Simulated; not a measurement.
# HgEu4SnRb2, a composed functional +U: a self-consistent calculation at fixed positions

Program: an electronic-structure code (development build), plane waves with its own PAW datasets. The cell is a known structure type with other elements put in, then strained and with its atoms displaced. It was generated, and needn't be a real material.

## Input

Lengths are in Å, energies in eV and positions fractional. Keys for the starting density, mixing and convergence are left out.

```yaml
crystal:
  lattice:
    - [-4.576195, 4.443041, 3.757295]
    - [4.46018, -4.448699, 3.625732]
    - [4.475484, 4.347989, -3.764041]
  atoms:
    - { symbol: Hg, position: [0.999304, 0.006556, 0.021103] }
    - { symbol: Eu, position: [0.440185, 0.43747, 0.358656] }
    - { symbol: Eu, position: [0.564279, 0.910627, 0.991846] }
    - { symbol: Eu, position: [0.100342, 0.088899, 0.658335] }
    - { symbol: Eu, position: [0.914367, 0.579384, 0.998997] }
    - { symbol: Sn, position: [0.50039, 0.491054, 0.995707] }
    - { symbol: Rb, position: [0.007668, 0.498293, 0.500432] }
    - { symbol: Rb, position: [0.5232, 0.014606, 0.509396] }
kpoints:
  mp_grid: { grid: [3, 3, 3], shift: [0.5, 0.0, 0.0] }
magnetization:
  spin_polarized: false
scf:
  occupations: { method: fermi_dirac }
hamiltonian:
  pseudopotentials: { kind: paw }
  xc: { exchange: { rpbe: 0.75, pbe: 0.25 }, correlation: lda }
  hubbard:
    projectors: all-electron-ortho-atomic
    sites: [{ species: Eu, l: f, u_eff: 7.3 }]
basis:
  ecutwfc: 420
```

## Result

- Free energy: -61987.3188 eV per cell, -7748.4148 eV per atom (its zero depends on the PAW datasets)
- Energy extrapolated to zero smearing: -61987.0251 eV per cell
- Valence electrons: 120
- k-points at the start of the run: 14
- Spin: not polarised

Electrons near each atom are the smooth valence density's integral over a sphere (radii in Å: Hg 1.40, Eu 1.40, Sn 1.40, Rb 1.40). The spheres may overlap, only waves up to 11 Å⁻¹ are summed, and the values aren't ionic charges.

| Atom | Electrons |
|---|---|
| Hg 1 | 18.80 |
| Eu 2 | 14.70 |
| Eu 3 | 14.72 |
| Eu 4 | 14.74 |
| Eu 5 | 14.74 |
| Sn 6 | 12.65 |
| Rb 7 | 7.55 |
| Rb 8 | 7.55 |

Eigenvalues of the Hubbard occupation matrices (for one spin):

- Eu 2 4f: 0.00 0.00 0.00 0.13 1.00 1.00 1.00
- Eu 3 4f: 0.00 0.00 0.00 0.13 1.00 1.00 1.00
- Eu 4 4f: 0.00 0.00 0.00 0.11 1.00 1.00 1.00
- Eu 5 4f: 0.00 0.00 0.00 0.11 1.00 1.00 1.00

Long-wave Fourier components of the smooth valence density, as its integral over the cell times exp(-iG·r), in electrons:

| h k l | d, Å | Re | Im |
|---|---|---|---|
| 1 -1 0 | 6.337 | 29.1 | -0.96 |
| 0 0 1 | 6.194 | 27.5 | 0.17 |
| 1 0 -1 | 5.778 | 3.99 | 3.88 |
| 0 1 -1 | 5.658 | 5.08 | 2.61 |
| 1 0 0 | 5.646 | 3.03 | 0.04 |
| 0 1 0 | 5.604 | 4.01 | -0.72 |
| 1 -1 -1 | 4.465 | 10.3 | 1.38 |
| 1 -1 1 | 4.395 | 10.7 | -2.26 |
| 1 1 -1 | 3.690 | -9.89 | 2.50 |
| 2 -1 -1 | 3.570 | 5.14 | -26.8 |
| 1 0 -2 | 3.521 | 4.54 | 36.1 |
| 2 -1 0 | 3.520 | 4.99 | -31.3 |
| 1 -2 0 | 3.490 | 4.22 | 32.5 |
| 1 -2 1 | 3.485 | 4.13 | 32.0 |

This state isn't known to be the ground state.
